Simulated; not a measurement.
# F6Br2, r2SCAN with spin-orbit coupling: a self-consistent calculation at fixed positions

Program: an electronic-structure code (development build), plane waves with its own PAW datasets. The cell is strained, with displaced atoms. It was generated, and needn't be a real material.

## Input

Lengths are in Å, energies in eV and positions fractional. Keys for the starting density, mixing and convergence are left out.

```yaml
crystal:
  lattice:
    - [2.490793, 3.464967, 0.007044]
    - [2.724251, -3.634827, -0.132421]
    - [0.156255, -0.126464, -6.574471]
  atoms:
    - { symbol: F, position: [0.127492, 0.88693, 0.023359] }
    - { symbol: F, position: [0.879617, 0.098288, 0.526779] }
    - { symbol: F, position: [0.568996, 0.437818, 0.776857] }
    - { symbol: F, position: [0.449127, 0.572518, 0.279952] }
    - { symbol: F, position: [0.247606, 0.773008, 0.70037] }
    - { symbol: F, position: [0.761604, 0.229545, 0.195614] }
    - { symbol: Br, position: [0.34211, 0.657017, 0.921219] }
    - { symbol: Br, position: [0.663317, 0.34198, 0.43367] }
kpoints:
  mp_grid: { grid: [5, 4, 3], shift: [0.5, 0.0, 0.0] }
magnetization:
  noncollinear: true
  spin_orbit: true
scf:
  occupations: { method: fermi_dirac }
hamiltonian:
  pseudopotentials: { kind: paw_fr }
  xc: r2scan
basis:
  ecutwfc: 500
```

## Result

- Free energy: -10426.4071 eV per cell, -1303.3009 eV per atom (its zero depends on the PAW datasets)
- Energy extrapolated to zero smearing: -10426.4071 eV per cell
- Valence electrons: 56
- k-points at the start of the run: 31
- Spin: spinor wavefunctions, with every site's spin moment under 0.01 μB

Electrons near each atom are the smooth valence density's integral over a sphere (radii in Å: F 0.96, Br 1.40). The spheres may overlap, only waves up to 11 Å⁻¹ are summed, and the values aren't ionic charges.

| Atom | Electrons |
|---|---|
| F 1 | 6.76 |
| F 2 | 6.77 |
| F 3 | 6.73 |
| F 4 | 6.73 |
| F 5 | 6.85 |
| F 6 | 6.71 |
| Br 7 | 7.67 |
| Br 8 | 7.16 |

Long-wave Fourier components of the smooth valence density, as its integral over the cell times exp(-iG·r), in electrons:

| h k l | d, Å | Re | Im |
|---|---|---|---|
| 0 0 1 | 6.566 | -0.08 | 0.56 |
| 0 1 0 | 4.328 | -4.39 | 0.76 |
| 1 0 0 | 4.071 | -6.23 | 0.55 |
| 0 1 1 | 3.718 | -7.81 | 7.75 |
| 1 -1 0 | 3.542 | -4.40 | -0.02 |
| 0 1 -1 | 3.517 | 7.13 | 7.49 |
| 1 0 1 | 3.483 | 7.80 | -8.58 |
| 1 0 -1 | 3.437 | -7.59 | -8.16 |
| 0 0 2 | 3.283 | -4.99 | -1.63 |
| 1 -1 -1 | 3.166 | -6.66 | -6.79 |
| 1 -1 1 | 3.071 | 4.93 | -7.09 |
| 0 1 2 | 2.695 | 13.2 | -8.63 |
| 1 1 0 | 2.601 | 32.8 | -1.06 |
| 1 0 2 | 2.574 | 14.0 | -7.53 |

This state isn't known to be the ground state.
